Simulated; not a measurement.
# F6FeNb, PBE: a self-consistent calculation at fixed positions

Program: an electronic-structure code (development build), plane waves with its own PAW datasets. The cell matches entry 1000243 of the Crystallography Open Database, at 1.008 times its volume per atom.

## Input

Lengths are in Å, energies in eV and positions fractional. Keys for the starting density, mixing and convergence are left out.

```yaml
crystal:
  lattice:
    - [5.434307, 0.0, 0.0]
    - [-2.717154, 4.706254, 0.0]
    - [-2.717154, 1.568751, 4.702965]
  atoms:
    - { symbol: F, position: [0.3454, 0.2543, 0.2598] }
    - { symbol: F, position: [0.7457, 0.8313, 0.2598] }
    - { symbol: F, position: [0.1687, 0.6546, 0.2598] }
    - { symbol: F, position: [0.6546, 0.7457, 0.7402] }
    - { symbol: F, position: [0.2543, 0.1687, 0.7402] }
    - { symbol: F, position: [0.8313, 0.3454, 0.7402] }
    - { symbol: Fe, position: [0.0, 0.0, 0.0] }
    - { symbol: Nb, position: [0.5, 0.5, 0.5] }
kpoints:
  mp_grid: { grid: [4, 4, 4], shift: [0.0, 0.0, 0.0] }
magnetization:
  spin_polarized: false
scf:
  occupations: { method: fermi_dirac }
  lower_state_search: "off"
hamiltonian:
  pseudopotentials: { kind: paw }
  xc: pbe
basis:
  ecutwfc: 420
```

## Result

- Free energy: -13885.4996 eV per cell, -1735.6875 eV per atom (its zero depends on the PAW datasets)
- Energy extrapolated to zero smearing: -13885.3959 eV per cell
- Valence electrons: 71
- k-points at the start of the run: 14
- Spin: not polarised

Electrons near each atom are the smooth valence density's integral over a sphere (radii in Å: F 0.96, Fe 1.40, Nb 1.40). The spheres may overlap, only waves up to 11 Å⁻¹ are summed, and the values aren't ionic charges.

| Atom | Electrons |
|---|---|
| F 1 | 6.73 |
| F 2 | 6.73 |
| F 3 | 6.73 |
| F 4 | 6.73 |
| F 5 | 6.73 |
| F 6 | 6.73 |
| Fe 7 | 15.48 |
| Nb 8 | 11.91 |

Long-wave Fourier components of the smooth valence density, as its integral over the cell times exp(-iG·r), in electrons:

| h k l | d, Å | Re | Im |
|---|---|---|---|
| 0 0 1 | 4.703 | 1.90 | 0.00 |
| 0 1 0 | 4.464 | 3.04 | 0.00 |
| 1 -1 -1 | 4.464 | 3.04 | 0.00 |
| 1 0 0 | 4.464 | 3.04 | 0.00 |
| 0 1 1 | 3.915 | 29.6 | 0.00 |
| 1 0 -1 | 3.915 | 29.6 | 0.00 |
| 1 -1 0 | 3.915 | 29.6 | 0.00 |
| 0 1 -1 | 2.822 | 9.91 | 0.00 |
| 1 0 1 | 2.822 | 9.91 | 0.00 |
| 1 -1 -2 | 2.822 | 9.91 | 0.00 |
| 1 1 0 | 2.717 | 3.81 | 0.00 |
| 1 -2 -1 | 2.717 | 3.81 | 0.00 |
| 2 -1 -1 | 2.717 | 3.81 | 0.00 |
| 0 1 2 | 2.420 | 4.99 | 0.00 |

This state isn't known to be the ground state.
